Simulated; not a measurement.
# BiO2, PBE: a self-consistent calculation at fixed positions

Program: an electronic-structure code (development build), plane waves with its own PAW datasets. The cell is a known structure type with other elements put in, at an estimated volume. It was generated, and needn't be a real material.

## Input

Lengths are in Å, energies in eV and positions fractional. Keys for the starting density, mixing and convergence are left out.

```yaml
crystal:
  lattice:
    - [0.0, 2.952442, 2.952442]
    - [2.952442, 0.0, 2.952442]
    - [2.952442, 2.952442, 0.0]
  atoms:
    - { symbol: Bi, position: [0.0, 0.0, 0.0] }
    - { symbol: O, position: [0.25, 0.25, 0.25] }
    - { symbol: O, position: [0.75, 0.75, 0.75] }
kpoints:
  mp_grid: { grid: [5, 5, 5], shift: [0.0, 0.0, 0.0] }
magnetization:
  spin_polarized: false
scf:
  occupations: { method: gaussian, width: 0.0177 }
  lower_state_search: "off"
hamiltonian:
  pseudopotentials: { kind: paw }
  xc: pbe
basis:
  ecutwfc: 420
```

## Result

- Free energy: -13528.4005 eV per cell, -4509.4668 eV per atom (its zero depends on the PAW datasets)
- Energy extrapolated to zero smearing: -13528.3997 eV per cell
- Valence electrons: 27
- k-points at the start of the run: 10
- Spin: not polarised

Electrons near each atom are the smooth valence density's integral over a sphere (radii in Å: Bi 1.40, O 0.95). The spheres may overlap, only waves up to 11 Å⁻¹ are summed, and the values aren't ionic charges.

| Atom | Electrons |
|---|---|
| Bi 1 | 12.37 |
| O 2 | 5.45 |
| O 3 | 5.45 |

Long-wave Fourier components of the smooth valence density, as its integral over the cell times exp(-iG·r), in electrons:

| h k l | d, Å | Re | Im |
|---|---|---|---|
| 0 0 1 | 3.409 | 8.79 | 0.00 |
| 0 1 0 | 3.409 | 8.79 | 0.00 |
| 1 0 0 | 3.409 | 8.79 | 0.00 |
| 1 1 1 | 3.409 | 8.79 | 0.00 |
| 0 1 1 | 2.952 | -1.17 | 0.00 |
| 1 0 1 | 2.952 | -1.17 | 0.00 |
| 1 1 0 | 2.952 | -1.17 | 0.00 |
| 1 2 1 | 2.088 | 11.1 | 0.00 |
| 2 1 1 | 2.088 | 11.1 | 0.00 |
| 0 1 -1 | 2.088 | 11.1 | 0.00 |
| 1 0 -1 | 2.088 | 11.1 | 0.00 |
| 1 1 2 | 2.088 | 11.1 | 0.00 |
| 1 -1 0 | 2.088 | 11.1 | 0.00 |
| 0 1 2 | 1.780 | 3.52 | 0.00 |

This state isn't known to be the ground state.
